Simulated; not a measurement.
# NiMnF6, r2SCAN: a self-consistent calculation at fixed positions

Program: an electronic-structure code (development build), plane waves with its own PAW datasets. The cell is a known structure type with other elements put in, at an estimated volume. It was generated, and needn't be a real material.

## Input

Lengths are in Å, energies in eV and positions fractional. Keys for the starting density, mixing and convergence are left out.

```yaml
crystal:
  lattice:
    - [0.0, 3.91587893, 3.91587893]
    - [3.91587893, 0.0, 3.91587893]
    - [3.91587893, 3.91587893, 0.0]
  atoms:
    - { symbol: Ni, position: [0.0, 0.0, 0.0] }
    - { symbol: Mn, position: [0.5, 0.5, 0.5] }
    - { symbol: F, position: [0.748, 0.252, 0.252] }
    - { symbol: F, position: [0.252, 0.748, 0.252] }
    - { symbol: F, position: [0.252, 0.748, 0.748] }
    - { symbol: F, position: [0.748, 0.252, 0.748] }
    - { symbol: F, position: [0.252, 0.252, 0.748] }
    - { symbol: F, position: [0.748, 0.748, 0.252] }
kpoints:
  mp_grid: { grid: [4, 4, 4], shift: [0.0, 0.0, 0.0] }
magnetization:
  spin_polarized: false
scf:
  occupations: { method: fermi_dirac }
  lower_state_search: "off"
hamiltonian:
  pseudopotentials: { kind: paw }
  xc: r2scan
basis:
  ecutwfc: 500
```

## Result

- Free energy: -14605.1448 eV per cell, -1825.6431 eV per atom (its zero depends on the PAW datasets)
- Energy extrapolated to zero smearing: -14604.8551 eV per cell
- Valence electrons: 75
- k-points at the start of the run: 8
- Spin: not polarised

Electrons near each atom are the smooth valence density's integral over a sphere (radii in Å: Ni 1.38, Mn 1.40, F 0.96). The spheres may overlap, only waves up to 11 Å⁻¹ are summed, and the values aren't ionic charges.

| Atom | Electrons |
|---|---|
| Ni 1 | 17.63 |
| Mn 2 | 14.86 |
| F 3 | 6.69 |
| F 4 | 6.69 |
| F 5 | 6.69 |
| F 6 | 6.69 |
| F 7 | 6.69 |
| F 8 | 6.69 |

Long-wave Fourier components of the smooth valence density, as the integral over the cell of the density times exp(-iG·r), in electrons:

| h k l | d, Å | Re | Im |
|---|---|---|---|
| 0 0 1 | 4.522 | 2.73 | 0.00 |
| 0 1 0 | 4.522 | 2.73 | 0.00 |
| 1 0 0 | 4.522 | 2.73 | 0.00 |
| 1 1 1 | 4.522 | 2.73 | 0.00 |
| 0 1 1 | 3.916 | 38.2 | 0.00 |
| 1 0 1 | 3.916 | 38.2 | 0.00 |
| 1 1 0 | 3.916 | 38.2 | 0.00 |
| 0 1 -1 | 2.769 | 12.0 | 0.00 |
| 1 0 -1 | 2.769 | 12.0 | 0.00 |
| 1 1 2 | 2.769 | 12.0 | 0.00 |
| 1 2 1 | 2.769 | 12.0 | 0.00 |
| 1 -1 0 | 2.769 | 12.0 | 0.00 |
| 2 1 1 | 2.769 | 12.0 | 0.00 |
| 1 1 -1 | 2.361 | 3.27 | 0.00 |

This state isn't known to be the ground state. Spin polarisation was switched off, and a magnetic state may lie much lower.
